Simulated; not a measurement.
# Si4O8, r2SCAN: a self-consistent calculation at fixed positions

Program: an electronic-structure code (development build), plane waves with its own PAW datasets. The cell matches entry 9008224 of the Crystallography Open Database, at 0.989 times its volume per atom.

## Input

Lengths are in Å, energies in eV and positions fractional. Keys for the starting density, mixing and convergence are left out.

```yaml
crystal:
  lattice:
    - [4.9605397, 0.0, 0.0]
    - [0.0, 4.9605397, 0.0]
    - [0.0, 0.0, 6.92423195]
  atoms:
    - { symbol: Si, position: [0.30017, 0.30017, 0.0] }
    - { symbol: Si, position: [0.19983, 0.80017, 0.25] }
    - { symbol: Si, position: [0.69983, 0.69983, 0.5] }
    - { symbol: Si, position: [0.80017, 0.19983, 0.75] }
    - { symbol: O, position: [0.23944, 0.10492, 0.17852] }
    - { symbol: O, position: [0.39508, 0.73944, 0.42852] }
    - { symbol: O, position: [0.76056, 0.89508, 0.67852] }
    - { symbol: O, position: [0.60492, 0.26056, 0.92852] }
    - { symbol: O, position: [0.73944, 0.39508, 0.57148] }
    - { symbol: O, position: [0.89508, 0.76056, 0.32148] }
    - { symbol: O, position: [0.26056, 0.60492, 0.07148] }
    - { symbol: O, position: [0.10492, 0.23944, 0.82148] }
kpoints:
  mp_grid: { grid: [4, 4, 3], shift: [0.5, 0.5, 0.0] }
magnetization:
  spin_polarized: false
scf:
  occupations: { method: cold, width: 0.2278 }
  lower_state_search: "off"
hamiltonian:
  pseudopotentials: { kind: paw }
  xc: r2scan
basis:
  ecutwfc: 500
```

## Result

- Free energy: -7120.2619 eV per cell, -593.3552 eV per atom (its zero depends on the PAW datasets)
- Energy extrapolated to zero smearing: -7120.2619 eV per cell
- Valence electrons: 64
- k-points at the start of the run: 6
- Spin: not polarised

Electrons near each atom are the smooth valence density's integral over a sphere (radii in Å: Si 1.40, O 0.95). The spheres may overlap, only waves up to 11 Å⁻¹ are summed, and the values aren't ionic charges.

| Atom | Electrons |
|---|---|
| Si 1 | 7.61 |
| Si 2 | 7.61 |
| Si 3 | 7.61 |
| Si 4 | 7.61 |
| O 5 | 6.04 |
| O 6 | 6.04 |
| O 7 | 6.04 |
| O 8 | 6.04 |
| O 9 | 6.04 |
| O 10 | 6.04 |
| O 11 | 6.04 |
| O 12 | 6.04 |

Long-wave Fourier components of the smooth valence density, as its integral over the cell times exp(-iG·r), in electrons:

| h k l | d, Å | Re | Im |
|---|---|---|---|
| 0 1 1 | 4.032 | 14.0 | -14.0 |
| 0 1 -1 | 4.032 | -14.0 | -14.0 |
| 1 0 1 | 4.032 | -14.0 | -14.0 |
| 1 0 -1 | 4.032 | 14.0 | -14.0 |
| 1 1 0 | 3.508 | 2.51 | 0.00 |
| 1 -1 0 | 3.508 | 2.51 | 0.00 |
| 1 1 1 | 3.129 | 0.00 | 6.94 |
| 1 1 -1 | 3.129 | 0.00 | 6.94 |
| 1 -1 1 | 3.129 | -6.94 | 0.00 |
| 1 -1 -1 | 3.129 | 6.94 | 0.00 |
| 0 1 2 | 2.839 | -10.4 | 0.00 |
| 0 1 -2 | 2.839 | -10.4 | 0.00 |
| 1 0 2 | 2.839 | -10.4 | 0.00 |
| 1 0 -2 | 2.839 | -10.4 | 0.00 |

This state isn't known to be the ground state.
